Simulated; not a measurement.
# Li3Sn3, a composed functional: a self-consistent calculation at fixed positions

Program: an electronic-structure code (development build), plane waves with its own PAW datasets. The cell is strained, with displaced atoms. It was generated, and needn't be a real material.

## Input

Lengths are in Å, energies in eV and positions fractional. Keys for the starting density, mixing and convergence are left out.

```yaml
crystal:
  lattice:
    - [5.266941, 0.008139, 0.005047]
    - [0.005006, 3.244279, -0.001146]
    - [-1.966962, -0.005751, 7.564894]
  atoms:
    - { symbol: Li, position: [0.296556, 0.430584, 0.325342] }
    - { symbol: Li, position: [0.721481, 0.45244, 0.606781] }
    - { symbol: Sn, position: [0.251942, 0.968682, 0.687924] }
    - { symbol: Sn, position: [0.789898, 0.936252, 0.333544] }
    - { symbol: Li, position: [0.515272, 0.385837, 0.995199] }
    - { symbol: Sn, position: [0.044977, 0.918449, 0.013535] }
kpoints:
  mp_grid: { grid: [2, 4, 2], shift: [0, 0, 0] }
magnetization:
  spin_polarized: false
scf:
  occupations: { method: gaussian, width: 0.0309 }
hamiltonian:
  pseudopotentials: { kind: paw }
  xc:
    exchange: pbe
    correlation: pbe
    exx: { coeff: 0.135, omega: 0.236 }
basis:
  ecutwfc: 420
```

## Result

The hybrid ran on the mesh above. Its free energy and density were then corrected to a 4×6×3 mesh, by adding the change that a PBE run showed between the two meshes.

- Free energy: -18695.0244 eV per cell, -3115.8374 eV per atom (its zero depends on the PAW datasets)
- Valence electrons: 51
- k-points at the start of the run: 12
- Spin: not polarised

Electrons near each atom are the smooth valence density's integral over a sphere (radii in Å: Li 1.40, Sn 1.40). The spheres may overlap, only waves up to 11 Å⁻¹ are summed, and the values aren't ionic charges.

| Atom | Electrons |
|---|---|
| Li 1 | 2.62 |
| Li 2 | 2.63 |
| Sn 3 | 12.19 |
| Sn 4 | 12.22 |
| Li 5 | 2.62 |
| Sn 6 | 12.19 |

Long-wave Fourier components of the smooth valence density, as its integral over the cell times exp(-iG·r), in electrons:

| h k l | d, Å | Re | Im |
|---|---|---|---|
| 0 0 1 | 7.567 | 0.81 | -0.97 |
| 1 0 0 | 5.099 | 10.0 | -3.21 |
| 1 0 -1 | 4.826 | -8.20 | -1.68 |
| 1 0 1 | 3.809 | 20.5 | -7.02 |
| 0 0 2 | 3.783 | -0.80 | -0.26 |
| 1 0 -2 | 3.485 | 17.1 | 1.03 |
| 0 1 0 | 3.244 | 19.1 | 6.73 |
| 0 1 -1 | 2.982 | -0.28 | 0.68 |
| 0 1 1 | 2.981 | 2.29 | 1.98 |
| 1 1 0 | 2.741 | 9.43 | 2.95 |
| 1 -1 0 | 2.734 | 10.3 | -8.35 |
| 1 0 2 | 2.728 | -4.17 | 1.45 |
| 1 1 -1 | 2.696 | -7.48 | -0.13 |
| 1 -1 -1 | 2.689 | -9.18 | 0.88 |

This state isn't known to be the ground state.
